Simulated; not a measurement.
# PbGeS4Li2, r2SCAN: a self-consistent calculation at fixed positions

Program: an electronic-structure code (development build), plane waves with its own PAW datasets. The cell matches entry 4002652 of the Crystallography Open Database, at 1.005 times its volume per atom.

## Input

Lengths are in Å, energies in eV and positions fractional. Keys for the starting density, mixing and convergence are left out.

```yaml
crystal:
  lattice:
    - [-3.26691, 3.26691, 3.886944]
    - [3.26691, -3.26691, 3.886944]
    - [3.26691, 3.26691, -3.886944]
  atoms:
    - { symbol: Pb, position: [0.0, 0.0, 0.0] }
    - { symbol: Ge, position: [0.5, 0.5, 0.0] }
    - { symbol: S, position: [0.4654, 0.4654, 0.606] }
    - { symbol: S, position: [0.5346, 0.1406, 0.0] }
    - { symbol: S, position: [0.8594, 0.8594, 0.394] }
    - { symbol: S, position: [0.1406, 0.5346, 0.0] }
    - { symbol: Li, position: [0.75, 0.25, 0.5] }
    - { symbol: Li, position: [0.25, 0.75, 0.5] }
kpoints:
  mp_grid: { grid: [4, 4, 4], shift: [0.5, 0.5, 0.5] }
magnetization:
  spin_polarized: false
scf:
  occupations: { method: fermi_dirac }
  lower_state_search: "off"
hamiltonian:
  pseudopotentials: { kind: paw }
  xc: r2scan
basis:
  ecutwfc: 500
```

## Result

- Free energy: -20264.9152 eV per cell, -2533.1144 eV per atom (its zero depends on the PAW datasets)
- Energy extrapolated to zero smearing: -20264.9152 eV per cell
- Valence electrons: 58
- k-points at the start of the run: 11
- Spin: not polarised

Electrons near each atom are the smooth valence density's integral over a sphere (radii in Å: Pb 1.40, Ge 1.40, S 1.32, Li 1.40). The spheres may overlap, only waves up to 11 Å⁻¹ are summed, and the values aren't ionic charges.

| Atom | Electrons |
|---|---|
| Pb 1 | 11.75 |
| Ge 2 | 13.41 |
| S 3 | 5.39 |
| S 4 | 5.39 |
| S 5 | 5.39 |
| S 6 | 5.39 |
| Li 7 | 2.81 |
| Li 8 | 2.81 |

Long-wave Fourier components of the smooth valence density, as its integral over the cell times exp(-iG·r), in electrons:

| h k l | d, Å | Re | Im |
|---|---|---|---|
| 1 0 0 | 5.002 | -4.24 | 0.00 |
| 0 1 0 | 5.002 | -4.24 | 0.00 |
| 0 1 -1 | 5.002 | -4.24 | 0.00 |
| 1 0 -1 | 5.002 | -4.24 | 0.00 |
| 0 0 1 | 4.620 | 19.1 | 0.00 |
| 1 -1 0 | 4.620 | 19.1 | 0.00 |
| 1 1 -1 | 3.887 | 9.02 | 0.00 |
| 1 -1 1 | 3.267 | 12.3 | 0.00 |
| 1 -1 -1 | 3.267 | 12.3 | 0.00 |
| 1 1 0 | 2.974 | 20.1 | 8.40 |
| 0 2 -1 | 2.974 | 20.1 | -8.40 |
| 1 1 -2 | 2.974 | 20.1 | 8.40 |
| 2 0 -1 | 2.974 | 20.1 | -8.40 |
| 0 1 1 | 2.735 | -1.10 | -4.55 |

This state isn't known to be the ground state.
